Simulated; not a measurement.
# Ag2Mn2S4, r2SCAN: a self-consistent calculation at fixed positions

Program: an electronic-structure code (development build), plane waves with its own PAW datasets. The cell is a known structure type with other elements put in, at an estimated volume. It was generated, and needn't be a real material.

## Input

Lengths are in Å, energies in eV and positions fractional. Keys for the starting density, mixing and convergence are left out.

```yaml
crystal:
  lattice:
    - [0.0, 5.69019971, 0.0]
    - [5.69019971, 0.0, 0.0]
    - [2.84509985, 2.84509985, -5.08283543]
  atoms:
    - { symbol: Ag, position: [0.0, 0.0, 0.0] }
    - { symbol: Ag, position: [0.75, 0.25, 0.5] }
    - { symbol: Mn, position: [0.5, 0.5, 0.0] }
    - { symbol: Mn, position: [0.25, 0.75, 0.5] }
    - { symbol: S, position: [0.375, 0.405, 0.75] }
    - { symbol: S, position: [0.595, 0.125, 0.25] }
    - { symbol: S, position: [0.875, 0.845, 0.75] }
    - { symbol: S, position: [0.155, 0.625, 0.25] }
kpoints:
  mp_grid: { grid: [4, 4, 4], shift: [0.0, 0.0, 0.0] }
magnetization:
  spin_polarized: true
scf:
  occupations: { method: cold, width: 0.0788 }
hamiltonian:
  pseudopotentials: { kind: paw }
  xc: r2scan
basis:
  ecutwfc: 500
```

## Result

- Free energy: -26643.5532 eV per cell, -3330.4441 eV per atom (its zero depends on the PAW datasets)
- Energy extrapolated to zero smearing: -26643.5554 eV per cell
- Valence electrons: 92
- k-points at the start of the run: 13
- Spin: collinear
- Total spin moment of the cell: about 8.0 μB

Electrons near each atom are the smooth valence density's integral over a sphere (radii in Å: Ag 1.40, Mn 1.40, S 1.32). The spheres may overlap, only waves up to 11 Å⁻¹ are summed, and the values aren't ionic charges. The spin moments are the program's own, from other spheres that don't overlap.

| Atom | Electrons | Spin moment, μB |
|---|---|---|
| Ag 1 | 18.11 | -0.05 |
| Ag 2 | 18.11 | -0.05 |
| Mn 3 | 14.46 | 3.69 |
| Mn 4 | 14.46 | 3.69 |
| S 5 | 5.50 | -0.06 |
| S 6 | 5.50 | -0.06 |
| S 7 | 5.50 | -0.06 |
| S 8 | 5.50 | -0.06 |

Long-wave Fourier components of the smooth valence density, as its integral over the cell times exp(-iG·r), in electrons:

| h k l | d, Å | Re | Im |
|---|---|---|---|
| 0 1 0 | 4.965 | 2.19 | -2.19 |
| 1 0 0 | 4.965 | 2.19 | 2.19 |
| 0 1 1 | 4.965 | 2.19 | 2.19 |
| 1 0 1 | 4.965 | 2.19 | -2.19 |
| 1 -1 1 | 3.155 | 47.3 | 11.2 |
| 1 -1 -1 | 3.155 | 47.3 | -11.2 |
| 1 1 0 | 3.155 | 47.3 | 11.2 |
| 1 1 2 | 3.155 | 47.3 | -11.2 |
| 0 1 2 | 2.911 | 2.94 | -2.94 |
| 0 1 -1 | 2.911 | 2.94 | 2.94 |
| 1 0 2 | 2.911 | 2.94 | 2.94 |
| 1 0 -1 | 2.911 | 2.94 | -2.94 |
| 0 2 1 | 2.845 | 35.1 | 0.00 |
| 2 0 1 | 2.845 | 35.1 | 0.00 |

This state isn't known to be the ground state.
